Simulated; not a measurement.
# N2Ge2Ca6, r2SCAN: a self-consistent calculation at fixed positions

Program: an electronic-structure code (development build), plane waves with its own PAW datasets. The cell is strained, with displaced atoms. It was generated, and needn't be a real material.

## Input

Lengths are in Å, energies in eV and positions fractional. Keys for the starting density, mixing and convergence are left out.

```yaml
crystal:
  lattice:
    - [4.990034, 0.167141, -4.914238]
    - [0.163344, 4.867244, -0.003796]
    - [4.905721, 0.159548, 4.829925]
  atoms:
    - { symbol: "N", position: [0.003195, 0.520373, 0.538341] }
    - { symbol: "N", position: [0.507073, 0.536368, 0.011894] }
    - { symbol: Ge, position: [0.001714, 0.996323, 0.981534] }
    - { symbol: Ge, position: [0.484134, 0.900217, 0.508662] }
    - { symbol: Ca, position: [0.208507, 0.528443, 0.719225] }
    - { symbol: Ca, position: [0.732636, 0.485939, 0.28023] }
    - { symbol: Ca, position: [0.995968, 0.969311, 0.487385] }
    - { symbol: Ca, position: [0.4636, 0.015598, 0.014351] }
    - { symbol: Ca, position: [0.240143, 0.475916, 0.300113] }
    - { symbol: Ca, position: [0.766197, 0.547378, 0.769109] }
kpoints:
  mp_grid: { grid: [3, 4, 3], shift: [0.5, 0.5, 0.5] }
magnetization:
  spin_polarized: false
scf:
  occupations: { method: fermi_dirac, width: 0.0253 }
  lower_state_search: "off"
hamiltonian:
  pseudopotentials: { kind: paw }
  xc: r2scan
basis:
  ecutwfc: 500
```

## Result

- Free energy: -20311.4148 eV per cell, -2031.1415 eV per atom (its zero depends on the PAW datasets)
- Energy extrapolated to zero smearing: -20311.4069 eV per cell
- Valence electrons: 98
- k-points at the start of the run: 18
- Spin: not polarised

Electrons near each atom are the smooth valence density's integral over a sphere (radii in Å: N 1.02, Ge 1.40, Ca 1.40). The spheres may overlap, only waves up to 11 Å⁻¹ are summed, and the values aren't ionic charges.

| Atom | Electrons |
|---|---|
| N 1 | 5.00 |
| N 2 | 4.66 |
| Ge 3 | 12.72 |
| Ge 4 | 12.81 |
| Ca 5 | 8.95 |
| Ca 6 | 8.47 |
| Ca 7 | 8.58 |
| Ca 8 | 8.47 |
| Ca 9 | 8.53 |
| Ca 10 | 8.57 |

Long-wave Fourier components of the smooth valence density, as its integral over the cell times exp(-iG·r), in electrons:

| h k l | d, Å | Re | Im |
|---|---|---|---|
| 1 0 0 | 6.997 | 2.96 | -2.89 |
| 0 0 1 | 6.878 | -4.87 | 1.96 |
| 1 0 1 | 4.939 | -0.47 | 8.13 |
| 1 0 -1 | 4.872 | -0.27 | -2.62 |
| 0 1 0 | 4.859 | -2.14 | 11.6 |
| 1 1 0 | 4.083 | -0.76 | -6.79 |
| 0 1 1 | 4.057 | 0.82 | -7.69 |
| 1 -1 0 | 3.905 | 0.90 | 1.73 |
| 0 1 -1 | 3.886 | 11.1 | -7.24 |
| 1 1 1 | 3.585 | 13.4 | -2.71 |
| 2 0 0 | 3.498 | 16.9 | 0.38 |
| 1 1 -1 | 3.442 | 14.2 | 3.86 |
| 1 -1 -1 | 3.439 | 15.7 | -5.42 |
| 0 0 2 | 3.439 | 17.8 | 3.72 |

This state isn't known to be the ground state.
